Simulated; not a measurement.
# Ni3Cl8, a composed functional: a self-consistent calculation at fixed positions

Program: an electronic-structure code (development build), plane waves with its own PAW datasets. The cell is a crystal's, with a point defect. It was generated, and needn't be a real material.

## Input

Lengths are in Å, energies in eV and positions fractional. Keys for the starting density, mixing and convergence are left out.

```yaml
crystal:
  lattice:
    - [2.012229, -4.91192, -2.994058]
    - [-2.6e-05, 3.673287, -5.976281]
    - [5.085501, 1.540678, 2.992987]
  atoms:
    - { symbol: Ni, position: [0.998886, 0.505054, 0.018732] }
    - { symbol: Ni, position: [0.490696, 0.242027, 0.023648] }
    - { symbol: Ni, position: [0.477055, 0.737077, 0.006547] }
    - { symbol: Cl, position: [0.127612, 0.205263, 0.778315] }
    - { symbol: Cl, position: [0.115335, 0.698157, 0.739267] }
    - { symbol: Cl, position: [0.621173, 0.434492, 0.748436] }
    - { symbol: Cl, position: [0.618358, 0.940691, 0.740557] }
    - { symbol: Cl, position: [0.373875, 0.053122, 0.232118] }
    - { symbol: Cl, position: [0.373517, 0.570706, 0.245092] }
    - { symbol: Cl, position: [0.87988, 0.305051, 0.24062] }
    - { symbol: Cl, position: [0.859423, 0.830549, 0.229964] }
kpoints:
  mp_grid: { grid: [3, 3, 3], shift: [0.5, 0.5, 0.0] }
magnetization:
  spin_polarized: false
scf:
  occupations: { method: fermi_dirac }
  lower_state_search: "off"
hamiltonian:
  pseudopotentials: { kind: paw }
  xc: { exchange: r2scan, correlation: pbesol }
total_charge: -1
basis:
  ecutwfc: 500
```

## Result

- Free energy: -26243.2238 eV per cell, -2385.7476 eV per atom (its zero depends on the PAW datasets)
- Energy extrapolated to zero smearing: -26242.8986 eV per cell
- Valence electrons: 111
- k-points at the start of the run: 14
- Spin: not polarised

Electrons near each atom are the smooth valence density's integral over a sphere (radii in Å: Ni 1.38, Cl 1.28). The spheres may overlap, only waves up to 11 Å⁻¹ are summed, and the values aren't ionic charges.

| Atom | Electrons |
|---|---|
| Ni 1 | 17.17 |
| Ni 2 | 17.24 |
| Ni 3 | 17.26 |
| Cl 4 | 6.20 |
| Cl 5 | 6.17 |
| Cl 6 | 6.20 |
| Cl 7 | 6.16 |
| Cl 8 | 6.24 |
| Cl 9 | 6.28 |
| Cl 10 | 6.20 |
| Cl 11 | 6.19 |

Long-wave Fourier components of the smooth valence density, as its integral over the cell times exp(-iG·r), in electrons:

| h k l | d, Å | Re | Im |
|---|---|---|---|
| 0 1 0 | 6.712 | -16.1 | 0.45 |
| 1 0 0 | 5.997 | -16.5 | -3.05 |
| 0 0 1 | 5.751 | 50.8 | -4.90 |
| 0 1 -1 | 5.173 | -14.2 | -1.25 |
| 1 -1 0 | 4.599 | -16.7 | 0.75 |
| 1 0 -1 | 4.577 | -14.6 | -4.66 |
| 1 1 0 | 4.355 | -13.8 | 0.65 |
| 1 1 -1 | 4.167 | -14.7 | -1.57 |
| 0 1 1 | 3.849 | -15.7 | 0.28 |
| 1 0 1 | 3.825 | -13.7 | -2.23 |
| 1 -1 1 | 3.707 | -14.1 | 1.17 |
| 1 -1 -1 | 3.487 | -13.7 | -1.96 |
| 0 2 0 | 3.356 | -14.3 | -3.11 |
| 0 2 -1 | 3.354 | -13.2 | -4.50 |

This state isn't known to be the ground state.
